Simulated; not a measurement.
# Br6Pr2, a composed functional: a self-consistent calculation at fixed positions

Program: an electronic-structure code (development build), plane waves with its own PAW datasets. The cell is a slab in vacuum. It was generated, and needn't be a real material.

## Input

Lengths are in Å, energies in eV and positions fractional. Keys for the starting density, mixing and convergence are left out.

```yaml
crystal:
  lattice:
    - [4.266021, 0.0, 0.0]
    - [-0.19072, -7.78719, 0.0]
    - [0.0, 0.0, 22.38024404]
  atoms:
    - { symbol: Br, position: [0.280902, 0.228565, 0.43572642] }
    - { symbol: Br, position: [0.707902, 0.811632, 0.62020075] }
    - { symbol: Br, position: [0.203471, 0.587853, 0.54414302] }
    - { symbol: Br, position: [0.747516, 0.234335, 0.57979056] }
    - { symbol: Br, position: [0.201719, 0.657114, 0.37979926] }
    - { symbol: Br, position: [0.742957, 0.883121, 0.47885105] }
    - { symbol: Pr, position: [0.310227, 0.963009, 0.54578431] }
    - { symbol: Pr, position: [0.786159, 0.524146, 0.4601648] }
kpoints:
  mp_grid: { grid: [4, 3, 1], shift: [0.0, 0.5, 0.0] }
magnetization:
  spin_polarized: false
scf:
  occupations: { method: fermi_dirac }
  lower_state_search: "off"
hamiltonian:
  pseudopotentials: { kind: paw }
  xc: { exchange: { slater: 0.83, pbe: 0.17 }, correlation: lyp }
efield:
  axis: 3
  dipole_correction: true
  amplitude: 0.074
basis:
  ecutwfc: 420
```

## Result

- Free energy: -29509.2718 eV per cell, -3688.6590 eV per atom (its zero depends on the PAW datasets)
- Energy extrapolated to zero smearing: -29508.7473 eV per cell
- Valence electrons: 68
- k-points at the start of the run: 7
- Spin: not polarised

Electrons near each atom are the smooth valence density's integral over a sphere (radii in Å: Br 1.40, Pr 1.40). The spheres may overlap, only waves up to 11 Å⁻¹ are summed, and the values aren't ionic charges.

| Atom | Electrons |
|---|---|
| Br 1 | 6.02 |
| Br 2 | 6.11 |
| Br 3 | 6.18 |
| Br 4 | 6.04 |
| Br 5 | 6.07 |
| Br 6 | 6.32 |
| Pr 7 | 10.54 |
| Pr 8 | 10.42 |

Long-wave Fourier components of the smooth valence density, as its integral over the cell times exp(-iG·r), in electrons:

| h k l | d, Å | Re | Im |
|---|---|---|---|
| 0 0 1 | 22.380 | -60.3 | 2.03 |
| 0 0 2 | 11.190 | 41.3 | -3.29 |
| 0 1 0 | 7.787 | -0.46 | 10.1 |
| 0 0 3 | 7.460 | -19.5 | 3.36 |
| 0 1 1 | 7.355 | -0.23 | -0.53 |
| 0 1 -1 | 7.355 | 0.73 | -15.5 |
| 0 1 2 | 6.392 | 1.16 | -8.71 |
| 0 1 -2 | 6.392 | -0.73 | 15.1 |
| 0 0 4 | 5.595 | 2.99 | -2.34 |
| 0 1 3 | 5.387 | -1.99 | 12.8 |
| 0 1 -3 | 5.387 | 0.80 | -11.6 |
| 0 1 4 | 4.544 | 2.44 | -10.5 |
| 0 1 -4 | 4.544 | -1.17 | 8.91 |
| 0 0 5 | 4.476 | 5.01 | 0.70 |

This state isn't known to be the ground state.
